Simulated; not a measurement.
# Al8Hg4Se16, PBE: a self-consistent calculation at fixed positions

Program: an electronic-structure code (development build), plane waves with its own PAW datasets. The cell is strained, with displaced atoms. It was generated, and needn't be a real material.

## Input

Lengths are in Å, energies in eV and positions fractional. Keys for the starting density, mixing and convergence are left out.

```yaml
crystal:
  lattice:
    - [2.763529, 2.898788, 5.326554]
    - [8.546794, -2.950467, -5.435255]
    - [2.839953, 8.699783, -5.368989]
  atoms:
    - { symbol: Al, position: [0.194082, 0.072056, 0.623265] }
    - { symbol: Al, position: [0.687511, 0.563252, 0.619169] }
    - { symbol: Al, position: [0.933259, 0.313554, 0.12068] }
    - { symbol: Al, position: [0.428505, 0.811248, 0.126785] }
    - { symbol: Hg, position: [0.002095, 0.000669, 0.995749] }
    - { symbol: Hg, position: [0.500627, 0.503022, 0.999729] }
    - { symbol: Hg, position: [0.754571, 0.246542, 0.5034] }
    - { symbol: Hg, position: [0.25057, 0.752514, 0.500076] }
    - { symbol: Se, position: [0.374277, 0.040006, 0.058383] }
    - { symbol: Se, position: [0.869938, 0.53613, 0.062356] }
    - { symbol: Se, position: [0.132974, 0.28792, 0.567258] }
    - { symbol: Se, position: [0.62587, 0.787835, 0.564938] }
    - { symbol: Se, position: [0.642343, 0.487816, 0.431072] }
    - { symbol: Se, position: [0.14038, 0.986428, 0.425858] }
    - { symbol: Se, position: [0.880333, 0.23032, 0.93149] }
    - { symbol: Se, position: [0.401359, 0.738574, 0.931928] }
    - { symbol: Se, position: [0.470289, 0.392727, 0.799207] }
    - { symbol: Se, position: [0.976226, 0.896678, 0.801406] }
    - { symbol: Se, position: [0.711916, 0.141768, 0.303242] }
    - { symbol: Se, position: [0.221084, 0.645253, 0.295494] }
    - { symbol: Se, position: [0.515478, 0.085166, 0.708652] }
    - { symbol: Se, position: [0.015226, 0.583467, 0.707211] }
    - { symbol: Se, position: [0.269809, 0.338671, 0.201385] }
    - { symbol: Se, position: [0.764666, 0.834309, 0.20853] }
    - { symbol: Al, position: [0.375226, 0.126851, 0.245307] }
    - { symbol: Al, position: [0.870912, 0.620153, 0.252177] }
    - { symbol: Al, position: [0.118766, 0.376436, 0.750556] }
    - { symbol: Al, position: [0.629421, 0.876446, 0.749079] }
kpoints:
  mp_grid: { grid: [3, 2, 2], shift: [0.5, 0.0, 0.5] }
magnetization:
  spin_polarized: false
scf:
  occupations: { method: methfessel_paxton, width: 0.0183 }
  lower_state_search: "off"
hamiltonian:
  pseudopotentials: { kind: paw }
  xc: pbe
basis:
  ecutwfc: 420
```

## Result

- Free energy: -147077.7164 eV per cell, -5252.7756 eV per atom (its zero depends on the PAW datasets)
- Energy extrapolated to zero smearing: -147077.7164 eV per cell
- Valence electrons: 360
- k-points at the start of the run: 6
- Spin: not polarised

Electrons near each atom are the smooth valence density's integral over a sphere (radii in Å: Al 1.40, Hg 1.40, Se 1.40). The spheres may overlap, only waves up to 11 Å⁻¹ are summed, and the values aren't ionic charges.

| Atom | Electrons |
|---|---|
| Al 1 | 2.25 |
| Al 2 | 2.26 |
| Al 3 | 2.20 |
| Al 4 | 2.28 |
| Hg 5 | 18.66 |
| Hg 6 | 18.67 |
| Hg 7 | 18.61 |
| Hg 8 | 18.62 |
| Se 9 | 15.16 |
| Se 10 | 15.18 |
| Se 11 | 15.20 |
| Se 12 | 15.16 |
| Se 13 | 15.19 |
| Se 14 | 15.12 |
| Se 15 | 15.15 |
| Se 16 | 15.19 |
| Se 17 | 15.13 |
| Se 18 | 15.16 |
| Se 19 | 15.15 |
| Se 20 | 15.19 |
| Se 21 | 15.17 |
| Se 22 | 15.15 |
| Se 23 | 15.15 |
| Se 24 | 15.11 |
| Al 25 | 2.35 |
| Al 26 | 2.34 |
| Al 27 | 2.33 |
| Al 28 | 2.33 |

Long-wave Fourier components of the smooth valence density, as its integral over the cell times exp(-iG·r), in electrons:

| h k l | d, Å | Re | Im |
|---|---|---|---|
| 0 0 1 | 10.206 | 1.43 | 1.45 |
| 0 1 0 | 9.968 | 1.30 | -0.05 |
| 0 1 1 | 8.326 | 1.72 | 0.71 |
| 1 0 0 | 6.487 | -2.60 | 0.67 |
| 0 1 -1 | 6.337 | -2.09 | -1.18 |
| 1 -1 0 | 6.085 | 0.94 | -0.67 |
| 1 0 1 | 5.794 | -1.36 | 0.70 |
| 1 -1 -1 | 5.350 | 32.5 | -0.66 |
| 1 0 -1 | 5.204 | -0.72 | -0.68 |
| 0 1 2 | 5.131 | -0.43 | 3.91 |
| 1 -1 1 | 5.111 | 42.9 | -1.20 |
| 0 0 2 | 5.103 | 42.5 | 0.69 |
| 0 2 1 | 5.039 | 43.3 | -1.14 |
| 0 2 0 | 4.984 | 1.18 | -1.78 |

This state isn't known to be the ground state.
